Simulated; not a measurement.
# Sb2Gd2Te2, HSE06: a self-consistent calculation at fixed positions

Program: an electronic-structure code (development build), plane waves with its own PAW datasets. The cell is a known structure type with other elements put in, at an estimated volume. It was generated, and needn't be a real material.

## Input

Lengths are in Å, energies in eV and positions fractional. Keys for the starting density, mixing and convergence are left out.

```yaml
crystal:
  lattice:
    - [4.328533, 0.0, 0.0]
    - [0.0, 4.328533, 0.0]
    - [0.0, 0.0, 9.158493]
  atoms:
    - { symbol: Sb, position: [0.0, 0.0, 0.0] }
    - { symbol: Sb, position: [0.5, 0.5, 0.0] }
    - { symbol: Gd, position: [0.0, 0.5, 0.28294], spin: 7.0 }
    - { symbol: Gd, position: [0.5, 0.0, 0.71706], spin: -7.0 }
    - { symbol: Te, position: [0.0, 0.5, 0.6271] }
    - { symbol: Te, position: [0.5, 0.0, 0.3729] }
kpoints:
  mp_grid: { grid: [3, 3, 1], shift: [0, 0, 0] }
magnetization:
  spin_polarized: true
scf:
  occupations: { method: fermi_dirac }
hamiltonian:
  pseudopotentials: { kind: paw }
  xc: hse06
basis:
  ecutwfc: 420
```

## Result

The hybrid ran on the mesh above. Its free energy and density were then corrected to a 4×4×2 mesh, by adding the change that a PBE run showed between the two meshes.

- Free energy: -45623.7396 eV per cell, -7603.9566 eV per atom (its zero depends on the PAW datasets)
- Valence electrons: 98
- k-points at the start of the run: 3
- Spin: collinear
- Total spin moment of the cell: about 0.0 μB

Electrons near each atom are the smooth valence density's integral over a sphere (radii in Å: Sb 1.40, Gd 1.40, Te 1.40). The spheres may overlap, only waves up to 11 Å⁻¹ are summed, and the values aren't ionic charges. The spin moments are the program's own, from other spheres that don't overlap.

| Atom | Electrons | Spin moment, μB |
|---|---|---|
| Sb 1 | 13.10 | 0.00 |
| Sb 2 | 13.10 | 0.00 |
| Gd 3 | 15.56 | 7.08 |
| Gd 4 | 15.56 | -7.08 |
| Te 5 | 14.25 | 0.02 |
| Te 6 | 14.25 | -0.02 |

Long-wave Fourier components of the smooth valence density, as its integral over the cell times exp(-iG·r), in electrons:

| h k l | d, Å | Re | Im |
|---|---|---|---|
| 0 0 1 | 9.159 | 0.20 | 0.00 |
| 0 0 2 | 4.579 | -2.44 | 0.00 |
| 0 1 1 | 3.913 | 0.00 | 7.96 |
| 0 1 -1 | 3.913 | 0.00 | -7.96 |
| 1 0 1 | 3.913 | 0.00 | -7.96 |
| 1 0 -1 | 3.913 | 0.00 | 7.96 |
| 0 1 2 | 3.146 | 0.00 | 11.0 |
| 0 1 -2 | 3.146 | 0.00 | -11.0 |
| 1 0 2 | 3.146 | 0.00 | -11.0 |
| 1 0 -2 | 3.146 | 0.00 | 11.0 |
| 1 1 0 | 3.061 | -22.1 | 0.00 |
| 1 -1 0 | 3.061 | -22.1 | 0.00 |
| 0 0 3 | 3.053 | 43.9 | 0.00 |
| 1 1 1 | 2.903 | 34.2 | 0.00 |

This state isn't known to be the ground state.
